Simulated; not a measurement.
# Ce2Al2S4, PBE +U: a self-consistent calculation at fixed positions

Program: an electronic-structure code (development build), plane waves with its own PAW datasets. The cell is a known structure type with other elements put in, at an estimated volume. It was generated, and needn't be a real material.

## Input

Lengths are in Å, energies in eV and positions fractional. Keys for the starting density, mixing and convergence are left out.

```yaml
crystal:
  lattice:
    - [0.0, 5.947619, 0.0]
    - [5.947619, 0.0, 0.0]
    - [2.97381, 2.97381, -5.357557]
  atoms:
    - { symbol: Ce, position: [0.0, 0.0, 0.0], spin: 0.5 }
    - { symbol: Ce, position: [0.75, 0.25, 0.5], spin: 0.5 }
    - { symbol: Al, position: [0.5, 0.5, 0.0] }
    - { symbol: Al, position: [0.25, 0.75, 0.5] }
    - { symbol: S, position: [0.375, 0.425, 0.75] }
    - { symbol: S, position: [0.575, 0.125, 0.25] }
    - { symbol: S, position: [0.875, 0.825, 0.75] }
    - { symbol: S, position: [0.175, 0.625, 0.25] }
kpoints:
  mp_grid: { grid: [4, 4, 4], shift: [0.0, 0.0, 0.5] }
magnetization:
  spin_polarized: true
  magnetic_field: -73.6
scf:
  occupations: { method: fermi_dirac }
hamiltonian:
  pseudopotentials: { kind: paw }
  xc: pbe
  hubbard:
    projectors: all-electron-ortho-atomic
    sites: [{ species: Ce, l: f, u_eff: 3.19 }]
basis:
  ecutwfc: 420
```

## Result

- Free energy: -17840.1792 eV per cell, -2230.0224 eV per atom (its zero depends on the PAW datasets)
- Energy extrapolated to zero smearing: -17840.0636 eV per cell
- Valence electrons: 54
- k-points at the start of the run: 11
- Spin: collinear
- Total spin moment of the cell: about -3.6 μB

Electrons near each atom are the smooth valence density's integral over a sphere (radii in Å: Ce 1.40, Al 1.40, S 1.32). The spheres may overlap, only waves up to 11 Å⁻¹ are summed, and the values aren't ionic charges. The spin moments are the program's own, from other spheres that don't overlap.

| Atom | Electrons | Spin moment, μB |
|---|---|---|
| Ce 1 | 9.48 | -1.07 |
| Ce 2 | 9.48 | -1.07 |
| Al 3 | 2.29 | -0.04 |
| Al 4 | 2.29 | -0.04 |
| S 5 | 5.55 | -0.01 |
| S 6 | 5.55 | -0.01 |
| S 7 | 5.55 | -0.01 |
| S 8 | 5.55 | -0.01 |

Long-wave Fourier components of the smooth valence density, as its integral over the cell times exp(-iG·r), in electrons:

| h k l | d, Å | Re | Im |
|---|---|---|---|
| 0 1 0 | 5.200 | 4.75 | -4.75 |
| 0 1 1 | 5.200 | 4.75 | 4.75 |
| 1 0 0 | 5.200 | 4.75 | 4.75 |
| 1 0 1 | 5.200 | 4.75 | -4.75 |
| 1 1 0 | 3.308 | 12.0 | 11.8 |
| 1 1 2 | 3.308 | 12.0 | -11.8 |
| 1 -1 1 | 3.308 | 12.0 | 11.8 |
| 1 -1 -1 | 3.308 | 12.0 | -11.8 |
| 0 1 -1 | 3.062 | 5.53 | 5.53 |
| 1 0 -1 | 3.062 | 5.53 | -5.53 |
| 0 1 2 | 3.062 | 5.53 | -5.53 |
| 1 0 2 | 3.062 | 5.53 | 5.53 |
| 0 2 1 | 2.974 | 0.44 | 0.00 |
| 2 0 1 | 2.974 | 0.44 | 0.00 |

This state isn't known to be the ground state. An open f shell has many self-consistent states, and a run often ends in a higher one.
